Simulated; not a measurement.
# Ni2NaBi2, HSE06: a self-consistent calculation at fixed positions

Program: an electronic-structure code (development build), plane waves with its own PAW datasets. The cell is a known structure type with other elements put in, then strained and with its atoms displaced. It was generated, and needn't be a real material.

## Input

Lengths are in Å, energies in eV and positions fractional. Keys for the starting density, mixing and convergence are left out.

```yaml
crystal:
  lattice:
    - [0.113626, 4.565374, -0.052533]
    - [4.542629, 0.113626, -0.030045]
    - [2.364422, 2.402961, -5.286674]
  atoms:
    - { symbol: Ni, position: [0.749576, 0.24304, 0.495667], spin: 2.0 }
    - { symbol: Ni, position: [0.25141, 0.756515, 0.502232], spin: 2.0 }
    - { symbol: Na, position: [0.002683, 0.994258, 0.995116] }
    - { symbol: Bi, position: [0.374237, 0.378995, 0.246837] }
    - { symbol: Bi, position: [0.618883, 0.622876, 0.759623] }
kpoints:
  mp_grid: { grid: [4, 4, 4], shift: [0, 0, 0] }
magnetization:
  spin_polarized: true
scf:
  occupations: { method: fermi_dirac, width: 0.0847 }
hamiltonian:
  pseudopotentials: { kind: paw }
  xc: hse06
basis:
  ecutwfc: 420
```

## Result

- Free energy: -37961.7950 eV per cell, -7592.3590 eV per atom (its zero depends on the PAW datasets)
- Energy extrapolated to zero smearing: -37961.7859 eV per cell
- Valence electrons: 75
- k-points at the start of the run: 36
- Spin: collinear
- Total spin moment of the cell: about 1.6 μB

Electrons near each atom are the smooth valence density's integral over a sphere (radii in Å: Ni 1.38, Na 1.40, Bi 1.40). The spheres may overlap, only waves up to 11 Å⁻¹ are summed, and the values aren't ionic charges. The spin moments are the program's own, from other spheres that don't overlap.

| Atom | Electrons | Spin moment, μB |
|---|---|---|
| Ni 1 | 17.47 | 0.86 |
| Ni 2 | 17.46 | 0.88 |
| Na 3 | 8.18 | 0.00 |
| Bi 4 | 13.18 | 0.00 |
| Bi 5 | 13.17 | 0.00 |

Long-wave Fourier components of the smooth valence density, as its integral over the cell times exp(-iG·r), in electrons:

| h k l | d, Å | Re | Im |
|---|---|---|---|
| 0 0 1 | 5.244 | -23.8 | 0.01 |
| 1 0 1 | 4.218 | -7.01 | 0.09 |
| 0 1 1 | 4.184 | -9.68 | 0.88 |
| 1 0 0 | 4.147 | -7.77 | -0.43 |
| 0 1 0 | 4.146 | -6.33 | 0.34 |
| 1 1 1 | 3.300 | -4.18 | 0.13 |
| 1 -1 0 | 3.140 | -4.57 | 0.20 |
| 1 1 2 | 2.826 | 33.5 | 0.80 |
| 1 0 2 | 2.806 | 14.9 | 0.05 |
| 0 1 2 | 2.787 | 18.2 | 0.26 |
| 1 1 0 | 2.761 | 33.0 | 0.09 |
| 0 1 -1 | 2.753 | 15.3 | 0.23 |
| 1 0 -1 | 2.744 | 15.4 | 0.04 |
| 1 -1 1 | 2.702 | 32.7 | -0.08 |

This state isn't known to be the ground state.
